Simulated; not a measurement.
# EuPd3B, PBE: a self-consistent calculation at fixed positions

Program: an electronic-structure code (development build), plane waves with its own PAW datasets. The cell is strained, with displaced atoms. It was generated, and needn't be a real material.

## Input

Lengths are in Å, energies in eV and positions fractional. Keys for the starting density, mixing and convergence are left out.

```yaml
crystal:
  lattice:
    - [4.306637, -0.021329, 0.038901]
    - [-0.021329, 4.262319, 0.124999]
    - [0.038901, 0.124999, 4.195474]
  atoms:
    - { symbol: Eu, position: [0.951104, 0.970368, 0.001883] }
    - { symbol: Pd, position: [0.988921, 0.49577, 0.477068] }
    - { symbol: Pd, position: [0.537048, 0.930377, 0.505822] }
    - { symbol: Pd, position: [0.471091, 0.536956, 0.967553] }
    - { symbol: B, position: [0.499801, 0.460961, 0.495218] }
kpoints:
  mp_grid: { grid: [4, 4, 4], shift: [0.5, 0.0, 0.5] }
magnetization:
  spin_polarized: false
scf:
  occupations: { method: fermi_dirac }
  lower_state_search: "off"
hamiltonian:
  pseudopotentials: { kind: paw }
  xc: pbe
basis:
  ecutwfc: 420
```

## Result

- Free energy: -29836.0874 eV per cell, -5967.2175 eV per atom (its zero depends on the PAW datasets)
- Energy extrapolated to zero smearing: -29835.6356 eV per cell
- Valence electrons: 74
- k-points at the start of the run: 32
- Spin: not polarised

Electrons near each atom are the smooth valence density's integral over a sphere (radii in Å: Eu 1.40, Pd 1.40, B 1.15). The spheres may overlap, only waves up to 11 Å⁻¹ are summed, and the values aren't ionic charges.

| Atom | Electrons |
|---|---|
| Eu 1 | 14.91 |
| Pd 2 | 17.54 |
| Pd 3 | 17.69 |
| Pd 4 | 17.64 |
| B 5 | 3.22 |

Long-wave Fourier components of the smooth valence density, as its integral over the cell times exp(-iG·r), in electrons:

| h k l | d, Å | Re | Im |
|---|---|---|---|
| 1 0 0 | 4.306 | -3.99 | 5.52 |
| 0 1 0 | 4.256 | -5.11 | 10.8 |
| 0 0 1 | 4.189 | -4.12 | 1.16 |
| 0 1 1 | 3.078 | -0.08 | -0.18 |
| 1 -1 0 | 3.044 | 0.80 | 12.4 |
| 1 0 1 | 3.031 | -0.40 | -7.19 |
| 1 1 0 | 3.011 | -1.61 | 0.83 |
| 1 0 -1 | 2.975 | -1.39 | 1.84 |
| 0 1 -1 | 2.901 | 1.29 | 0.42 |
| 1 1 1 | 2.511 | 35.2 | 9.00 |
| 1 -1 -1 | 2.497 | 34.2 | -3.46 |
| 1 -1 1 | 2.429 | 31.1 | 2.14 |
| 1 1 -1 | 2.384 | 33.1 | 2.89 |
| 2 0 0 | 2.153 | 29.1 | 4.16 |

This state isn't known to be the ground state.
